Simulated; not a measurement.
# S, PBE: a self-consistent calculation at fixed positions

Program: an electronic-structure code (development build), plane waves with its own PAW datasets. The system is an isolated atom, molecule or cluster in a periodic box.

## Input

Lengths are in Å, energies in eV and positions fractional. Keys for the starting density, mixing and convergence are left out.

```yaml
crystal:
  lattice:
    - [9.721409, 0.0, 0.0]
    - [0.0, 6.436973, 0.0]
    - [0.0, 0.0, 7.948025]
  atoms:
    - { symbol: S, position: [0.724308, 0.833021, 0.985453] }
kpoints:
  mp_grid: { grid: [1, 1, 1], shift: [0.0, 0.0, 0.0] }
magnetization:
  spin_polarized: false
scf:
  occupations: { method: fermi_dirac }
  lower_state_search: "off"
hamiltonian:
  pseudopotentials: { kind: paw }
  xc: pbe
basis:
  ecutwfc: 420
```

## Result

- Free energy: -898.3316 eV per cell, -898.3316 eV per atom (its zero depends on the PAW datasets)
- Energy extrapolated to zero smearing: -898.1406 eV per cell
- Valence electrons: 6
- k-points at the start of the run: 1
- Spin: not polarised

Electrons near each atom are the smooth valence density's integral over a sphere (radii in Å: S 1.32). The spheres may overlap, only waves up to 11 Å⁻¹ are summed, and the values aren't ionic charges.

| Atom | Electrons |
|---|---|
| S 1 | 4.70 |

Long-wave Fourier components of the smooth valence density, as its integral over the cell times exp(-iG·r), in electrons:

| h k l | d, Å | Re | Im |
|---|---|---|---|
| 1 0 0 | 9.721 | -0.88 | 5.42 |
| 0 0 1 | 7.948 | 5.24 | 0.48 |
| 0 1 0 | 6.437 | 2.45 | 4.27 |
| 1 0 1 | 6.153 | -1.21 | 4.67 |
| 1 0 -1 | 6.153 | -0.34 | 4.81 |
| 1 1 0 | 5.367 | -4.23 | 1.59 |
| 1 -1 0 | 5.367 | 3.51 | 2.85 |
| 0 1 1 | 5.002 | 1.81 | 3.94 |
| 0 1 -1 | 5.002 | 2.49 | 3.55 |
| 2 0 0 | 4.861 | -4.02 | -1.35 |
| 1 1 1 | 4.448 | -3.84 | 1.06 |
| 1 1 -1 | 4.448 | -3.58 | 1.74 |
| 1 -1 1 | 4.448 | 2.85 | 2.79 |
| 1 -1 -1 | 4.448 | 3.31 | 2.22 |

This state isn't known to be the ground state.
